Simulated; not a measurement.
# TbB2Co3, PBE0: a self-consistent calculation at fixed positions

Program: an electronic-structure code (development build), plane waves with its own PAW datasets. The cell is a known structure type with other elements put in, at an estimated volume. It was generated, and needn't be a real material.

## Input

Lengths are in Å, energies in eV and positions fractional. Keys for the starting density, mixing and convergence are left out.

```yaml
crystal:
  lattice:
    - [5.007211, 0.0, 0.0]
    - [-2.503606, 4.336375, 0.0]
    - [0.0, 0.0, 3.085241]
  atoms:
    - { symbol: Tb, position: [0.0, 0.0, 0.0], spin: 6.0 }
    - { symbol: B, position: [0.3333, 0.6667, 0.0], spin: 0.0 }
    - { symbol: B, position: [0.6666, 0.3333, 0.0], spin: 0.0 }
    - { symbol: Co, position: [0.5, 0.0, 0.5], spin: 3.0 }
    - { symbol: Co, position: [0.5, 0.5, 0.5], spin: 3.0 }
    - { symbol: Co, position: [0.0, 0.5, 0.5], spin: 3.0 }
kpoints:
  mp_grid: { grid: [4, 4, 6], shift: [0, 0, 0] }
magnetization:
  spin_polarized: true
scf:
  occupations: { method: fermi_dirac }
hamiltonian:
  pseudopotentials: { kind: paw }
  xc: pbe0
basis:
  ecutwfc: 420
```

## Result

- Free energy: -25630.6349 eV per cell, -4271.7725 eV per atom (its zero depends on the PAW datasets)
- Energy extrapolated to zero smearing: -25630.6302 eV per cell
- Valence electrons: 76
- k-points at the start of the run: 28
- Spin: collinear
- Total spin moment of the cell: about 5.0 μB

Electrons near each atom are the smooth valence density's integral over a sphere (radii in Å: Tb 1.40, B 1.15, Co 1.39). The spheres may overlap, only waves up to 11 Å⁻¹ are summed, and the values aren't ionic charges. The spin moments are the program's own, from other spheres that don't overlap.

| Atom | Electrons | Spin moment, μB |
|---|---|---|
| Tb 1 | 16.78 | 6.14 |
| B 2 | 2.94 | 0.02 |
| B 3 | 2.94 | 0.02 |
| Co 4 | 17.31 | 1.34 |
| Co 5 | 17.30 | -1.39 |
| Co 6 | 17.30 | -1.39 |

Long-wave Fourier components of the smooth valence density, as its integral over the cell times exp(-iG·r), in electrons:

| h k l | d, Å | Re | Im |
|---|---|---|---|
| 0 1 0 | 4.336 | -2.17 | 0.00 |
| 1 0 0 | 4.336 | -2.19 | 0.00 |
| 1 -1 0 | 4.336 | -2.19 | 0.00 |
| 0 0 1 | 3.085 | -23.8 | 0.00 |
| 0 1 1 | 2.514 | 20.2 | 0.00 |
| 0 1 -1 | 2.514 | 20.2 | 0.00 |
| 1 0 1 | 2.514 | 20.2 | 0.00 |
| 1 0 -1 | 2.514 | 20.2 | 0.00 |
| 1 -1 1 | 2.514 | 20.2 | 0.00 |
| 1 -1 -1 | 2.514 | 20.2 | 0.00 |
| 1 1 0 | 2.504 | 0.22 | 0.00 |
| 1 -2 0 | 2.504 | 0.22 | 0.00 |
| 2 -1 0 | 2.504 | 0.23 | 0.00 |
| 0 2 0 | 2.168 | 38.3 | 0.00 |

This state isn't known to be the ground state. A hybrid can settle in a wrong state on a partly filled d or f shell, so these values are doubtful.
